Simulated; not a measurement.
# YS2, PBE: a self-consistent calculation at fixed positions

Program: an electronic-structure code (development build), plane waves with its own PAW datasets. The cell is a crystal's, with a point defect. It was generated, and needn't be a real material.

## Input

Lengths are in Å, energies in eV and positions fractional. Keys for the starting density, mixing and convergence are left out.

```yaml
crystal:
  lattice:
    - [4.155586, 0.084186, -0.058119]
    - [-2.004885, 3.653602, -0.07982]
    - [-2.150673, 0.97958, 6.681767]
  atoms:
    - { symbol: "Y", position: [0.523062, 0.470803, 0.508426] }
    - { symbol: S, position: [0.248685, 0.796388, 0.710815] }
    - { symbol: S, position: [0.735769, 0.285993, 0.249224] }
kpoints:
  mp_grid: { grid: [5, 5, 3], shift: [0.0, 0.0, 0.5] }
magnetization:
  spin_polarized: false
scf:
  occupations: { method: fermi_dirac, width: 0.1082 }
  lower_state_search: "off"
hamiltonian:
  pseudopotentials: { kind: paw }
  xc: pbe
basis:
  ecutwfc: 420
```

## Result

- Free energy: -5656.3063 eV per cell, -1885.4354 eV per atom (its zero depends on the PAW datasets)
- Energy extrapolated to zero smearing: -5656.2287 eV per cell
- Valence electrons: 23
- k-points at the start of the run: 38
- Spin: not polarised

Electrons near each atom are the smooth valence density's integral over a sphere (radii in Å: Y 1.40, S 1.32). The spheres may overlap, only waves up to 11 Å⁻¹ are summed, and the values aren't ionic charges.

| Atom | Electrons |
|---|---|
| Y 1 | 8.74 |
| S 2 | 5.22 |
| S 3 | 5.09 |

Long-wave Fourier components of the smooth valence density, as the integral over the cell of the density times exp(-iG·r), in electrons:

| h k l | d, Å | Re | Im |
|---|---|---|---|
| 0 0 1 | 6.678 | -10.2 | 0.32 |
| 0 1 0 | 3.667 | -5.93 | -1.20 |
| 1 0 0 | 3.585 | -6.31 | 0.83 |
| 1 0 -1 | 3.515 | -0.47 | -0.06 |
| 1 -1 -1 | 3.501 | -4.91 | 1.91 |
| 0 1 1 | 3.396 | -0.42 | 1.64 |
| 1 -1 0 | 3.361 | -0.41 | -3.83 |
| 0 0 2 | 3.339 | 0.08 | -2.13 |
| 0 1 -1 | 3.059 | 10.2 | -0.77 |
| 1 -1 -2 | 2.893 | 9.54 | -0.83 |
| 1 0 1 | 2.892 | 9.74 | -0.14 |
| 1 0 -2 | 2.786 | -3.39 | -0.05 |
| 1 -1 1 | 2.669 | -3.71 | 2.01 |
| 0 1 2 | 2.636 | -3.46 | -0.42 |

This state isn't known to be the ground state.
